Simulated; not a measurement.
# Te4ZrC2, r2SCAN: a self-consistent calculation at fixed positions

Program: an electronic-structure code (development build), plane waves with its own PAW datasets. The cell is a known structure type with other elements put in, at an estimated volume, with no exact symmetry. It was generated, and needn't be a real material.

## Input

Lengths are in Å, energies in eV and positions fractional. Keys for the starting density, mixing and convergence are left out.

```yaml
crystal:
  lattice:
    - [0.09118563, 5.93862779, -0.0757156]
    - [5.92583278, 0.09118563, -0.09203836]
    - [3.10198594, 3.09180605, -6.07296736]
  atoms:
    - { symbol: Te, position: [0.403268, 0.381454, 0.735058] }
    - { symbol: Te, position: [0.605418, 0.113271, 0.25935] }
    - { symbol: Te, position: [0.882702, 0.878004, 0.773387] }
    - { symbol: Te, position: [0.138871, 0.642174, 0.230128] }
    - { symbol: Zr, position: [0.973963, 0.979172, 0.031764] }
    - { symbol: C, position: [0.771, 0.254909, 0.485201] }
    - { symbol: C, position: [0.512881, 0.535241, 0.982849] }
kpoints:
  mp_grid: { grid: [4, 4, 3], shift: [0.0, 0.0, 0.5] }
magnetization:
  spin_polarized: false
scf:
  occupations: { method: fermi_dirac }
  lower_state_search: "off"
hamiltonian:
  pseudopotentials: { kind: paw }
  xc: r2scan
basis:
  ecutwfc: 500
```

## Result

- Free energy: -32668.3271 eV per cell, -4666.9039 eV per atom (its zero depends on the PAW datasets)
- Energy extrapolated to zero smearing: -32668.3065 eV per cell
- Valence electrons: 84
- k-points at the start of the run: 26
- Spin: not polarised

Electrons near each atom are the smooth valence density's integral over a sphere (radii in Å: Te 1.40, Zr 1.40, C 1.06). The spheres may overlap, only waves up to 11 Å⁻¹ are summed, and the values aren't ionic charges.

| Atom | Electrons |
|---|---|
| Te 1 | 14.00 |
| Te 2 | 14.15 |
| Te 3 | 14.15 |
| Te 4 | 14.24 |
| Zr 5 | 10.54 |
| C 6 | 3.09 |
| C 7 | 3.14 |

Long-wave Fourier components of the smooth valence density, as its integral over the cell times exp(-iG·r), in electrons:

| h k l | d, Å | Re | Im |
|---|---|---|---|
| 0 0 1 | 5.986 | 11.1 | -1.95 |
| 0 1 1 | 5.373 | 7.90 | 4.90 |
| 1 0 1 | 5.371 | 6.78 | -2.54 |
| 1 0 0 | 5.266 | 3.28 | 4.32 |
| 0 1 0 | 5.245 | 7.37 | 0.53 |
| 1 1 1 | 4.257 | 8.27 | 5.25 |
| 1 -1 0 | 4.130 | 7.74 | -1.85 |
| 1 1 2 | 3.536 | 9.46 | -42.8 |
| 1 -1 -1 | 3.406 | 10.4 | -40.0 |
| 1 1 0 | 3.405 | 14.3 | 41.8 |
| 1 -1 1 | 3.393 | 12.4 | 40.5 |
| 0 1 2 | 3.357 | 2.72 | 0.90 |
| 1 0 2 | 3.350 | 0.83 | 2.15 |
| 1 0 -1 | 3.274 | 8.82 | 0.13 |

This state isn't known to be the ground state.
